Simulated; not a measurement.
# Zn8Lu4, a composed functional: a self-consistent calculation at fixed positions

Program: an electronic-structure code (development build), plane waves with its own PAW datasets. The cell is a known structure type with other elements put in, at an estimated volume. It was generated, and needn't be a real material.

## Input

Lengths are in Å, energies in eV and positions fractional. Keys for the starting density, mixing and convergence are left out.

```yaml
crystal:
  lattice:
    - [2.694038, 4.666207, 0.0]
    - [-2.694038, 4.666207, 0.0]
    - [0.0, 0.0, 8.735407]
  atoms:
    - { symbol: Zn, position: [0.0, 0.0, 0.0] }
    - { symbol: Zn, position: [0.0, 0.0, 0.5] }
    - { symbol: Zn, position: [0.833, 0.833, 0.25] }
    - { symbol: Zn, position: [0.167, 0.666, 0.75] }
    - { symbol: Zn, position: [0.334, 0.833, 0.25] }
    - { symbol: Zn, position: [0.167, 0.167, 0.75] }
    - { symbol: Zn, position: [0.833, 0.334, 0.25] }
    - { symbol: Zn, position: [0.666, 0.167, 0.75] }
    - { symbol: Lu, position: [0.3333, 0.3334, 0.063] }
    - { symbol: Lu, position: [0.6666, 0.6667, 0.563] }
    - { symbol: Lu, position: [0.3333, 0.3334, 0.437] }
    - { symbol: Lu, position: [0.6667, 0.6667, 0.937] }
kpoints:
  mp_grid: { grid: [4, 4, 2], shift: [0.0, 0.0, 0.5] }
magnetization:
  spin_polarized: false
scf:
  occupations: { method: fermi_dirac }
  lower_state_search: "off"
hamiltonian:
  pseudopotentials: { kind: paw }
  xc: { exchange: { rpbe: 0.85, b88: 0.15 }, correlation: pbe }
basis:
  ecutwfc: 420
```

## Result

- Free energy: -85595.9226 eV per cell, -7132.9935 eV per atom (its zero depends on the PAW datasets)
- Energy extrapolated to zero smearing: -85595.7568 eV per cell
- Valence electrons: 196
- k-points at the start of the run: 10
- Spin: not polarised

Electrons near each atom are the smooth valence density's integral over a sphere (radii in Å: Zn 1.40, Lu 1.40). The spheres may overlap, only waves up to 11 Å⁻¹ are summed, and the values aren't ionic charges.

| Atom | Electrons |
|---|---|
| Zn 1 | 11.41 |
| Zn 2 | 11.41 |
| Zn 3 | 11.43 |
| Zn 4 | 11.43 |
| Zn 5 | 11.43 |
| Zn 6 | 11.43 |
| Zn 7 | 11.43 |
| Zn 8 | 11.43 |
| Lu 9 | 22.92 |
| Lu 10 | 22.92 |
| Lu 11 | 22.92 |
| Lu 12 | 22.92 |

Long-wave Fourier components of the smooth valence density, as the integral over the cell of the density times exp(-iG·r), in electrons:

| h k l | d, Å | Re | Im |
|---|---|---|---|
| 0 1 0 | 4.666 | -11.3 | 0.01 |
| 1 0 0 | 4.666 | -11.3 | -0.01 |
| 1 1 0 | 4.666 | -11.3 | 0.01 |
| 0 0 2 | 4.368 | 17.4 | 0.00 |
| 0 1 1 | 4.116 | -9.65 | 0.01 |
| 0 1 -1 | 4.116 | 9.65 | -0.01 |
| 1 0 1 | 4.116 | -9.64 | 0.00 |
| 1 0 -1 | 4.116 | 9.67 | 0.01 |
| 1 1 1 | 4.116 | 9.64 | 0.00 |
| 1 1 -1 | 4.116 | -9.67 | 0.01 |
| 0 1 2 | 3.189 | -16.0 | 0.01 |
| 0 1 -2 | 3.189 | -16.0 | 0.01 |
| 1 0 2 | 3.189 | -16.0 | 0.00 |
| 1 0 -2 | 3.189 | -16.0 | -0.01 |

This state isn't known to be the ground state.
